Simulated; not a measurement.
# Pb, r2SCAN: a self-consistent calculation at fixed positions

Program: an electronic-structure code (development build), plane waves with its own PAW datasets. The system is an isolated atom, molecule or cluster in a periodic box.

## Input

Lengths are in Å, energies in eV and positions fractional. Keys for the starting density, mixing and convergence are left out.

```yaml
crystal:
  lattice:
    - [11.357882, 0.0, 0.0]
    - [0.0, 10.231425, 0.0]
    - [0.0, 0.0, 8.540263]
  atoms:
    - { symbol: Pb, position: [0.150058, 0.272319, 0.198656] }
kpoints:
  mp_grid: { grid: [1, 1, 1], shift: [0.0, 0.0, 0.0] }
magnetization:
  spin_polarized: false
scf:
  occupations: { method: gaussian, width: 0.0466 }
  lower_state_search: "off"
hamiltonian:
  pseudopotentials: { kind: paw }
  xc: r2scan
basis:
  ecutwfc: 500
```

## Result

- Free energy: -11917.0075 eV per cell, -11917.0075 eV per atom (its zero depends on the PAW datasets)
- Energy extrapolated to zero smearing: -11916.9793 eV per cell
- Valence electrons: 14
- k-points at the start of the run: 1
- Spin: not polarised

Electrons near each atom are the smooth valence density's integral over a sphere (radii in Å: Pb 1.40). The spheres may overlap, only waves up to 11 Å⁻¹ are summed, and the values aren't ionic charges.

| Atom | Electrons |
|---|---|
| Pb 1 | 11.84 |

Long-wave Fourier components of the smooth valence density, as its integral over the cell times exp(-iG·r), in electrons:

| h k l | d, Å | Re | Im |
|---|---|---|---|
| 1 0 0 | 11.358 | 7.73 | -10.7 |
| 0 1 0 | 10.231 | -1.82 | -12.9 |
| 0 0 1 | 8.540 | 4.08 | -12.2 |
| 1 1 0 | 7.602 | -10.8 | -5.75 |
| 1 -1 0 | 7.602 | 8.83 | 8.53 |
| 1 0 1 | 6.826 | -7.07 | -9.90 |
| 1 0 -1 | 6.826 | 11.6 | 3.66 |
| 0 1 1 | 6.556 | -11.8 | -2.18 |
| 0 1 -1 | 6.556 | 10.8 | -5.36 |
| 2 0 0 | 5.679 | -3.46 | -10.6 |
| 1 1 1 | 5.678 | -8.26 | 7.86 |
| 1 1 -1 | 5.678 | 1.87 | -11.2 |
| 1 -1 1 | 5.678 | 10.1 | -5.26 |
| 1 -1 -1 | 5.678 | -4.91 | 10.3 |

This state isn't known to be the ground state.
